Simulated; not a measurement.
# Sn6U2, PBE: a self-consistent calculation at fixed positions

Program: an electronic-structure code (development build), plane waves with its own PAW datasets. The cell matches entry 1539775 of the Crystallography Open Database, at 1.008 times its volume per atom.

## Input

Lengths are in Å, energies in eV and positions fractional. Keys for the starting density, mixing and convergence are left out.

```yaml
crystal:
  lattice:
    - [4.63760619, 0.0, 4.63760619]
    - [0.0, 4.63760619, 0.0]
    - [4.63760619, 0.0, -4.63760619]
  atoms:
    - { symbol: Sn, position: [0.25, 0.5, 0.75] }
    - { symbol: Sn, position: [0.75, 0.5, 0.25] }
    - { symbol: Sn, position: [0.0, 0.0, 0.5] }
    - { symbol: Sn, position: [0.5, 0.0, 0.0] }
    - { symbol: Sn, position: [0.25, 0.5, 0.25] }
    - { symbol: Sn, position: [0.75, 0.5, 0.75] }
    - { symbol: U, position: [0.0, 0.0, 0.0], spin: 2.0 }
    - { symbol: U, position: [0.5, 0.0, 0.5], spin: 2.0 }
kpoints:
  mp_grid: { grid: [3, 4, 3], shift: [0.0, 0.0, 0.0] }
magnetization:
  spin_polarized: true
scf:
  occupations: { method: fermi_dirac }
hamiltonian:
  pseudopotentials: { kind: paw }
  xc: pbe
basis:
  ecutwfc: 420
```

## Result

- Free energy: -64327.7920 eV per cell, -8040.9740 eV per atom (its zero depends on the PAW datasets)
- Energy extrapolated to zero smearing: -64327.5510 eV per cell
- Valence electrons: 112
- k-points at the start of the run: 19 (the crystal's symmetry wasn't imposed)
- Spin: collinear
- Total spin moment of the cell: about 0.0 μB

Electrons near each atom are the smooth valence density's integral over a sphere (radii in Å: Sn 1.40, U 1.40). The spheres may overlap, only waves up to 11 Å⁻¹ are summed, and the values aren't ionic charges. The spin moments are the program's own, from other spheres that don't overlap.

| Atom | Electrons | Spin moment, μB |
|---|---|---|
| Sn 1 | 12.29 | 0.00 |
| Sn 2 | 12.29 | 0.00 |
| Sn 3 | 12.29 | 0.00 |
| Sn 4 | 12.29 | 0.00 |
| Sn 5 | 12.29 | 0.00 |
| Sn 6 | 12.29 | 0.00 |
| U 7 | 10.92 | -2.26 |
| U 8 | 10.92 | 2.26 |

Long-wave Fourier components of the smooth valence density, as the integral over the cell of the density times exp(-iG·r), in electrons:

| h k l | d, Å | Re | Im |
|---|---|---|---|
| 0 1 0 | 4.638 | -3.28 | 0.00 |
| 1 0 1 | 4.638 | -3.25 | 0.00 |
| 1 0 -1 | 4.638 | -3.25 | 0.00 |
| 0 0 2 | 3.279 | -5.13 | 0.00 |
| 1 1 1 | 3.279 | -5.12 | 0.00 |
| 1 1 -1 | 3.279 | -5.12 | 0.00 |
| 1 -1 1 | 3.279 | -5.12 | 0.00 |
| 1 -1 -1 | 3.279 | -5.12 | 0.00 |
| 2 0 0 | 3.279 | -5.13 | 0.00 |
| 0 1 2 | 2.678 | 52.8 | 0.00 |
| 0 1 -2 | 2.678 | 52.8 | 0.00 |
| 2 1 0 | 2.678 | 52.8 | 0.00 |
| 2 -1 0 | 2.678 | 52.8 | 0.00 |
| 0 2 0 | 2.319 | 44.0 | 0.00 |

This state isn't known to be the ground state. An open f shell has many self-consistent states, and a run often ends in a higher one.
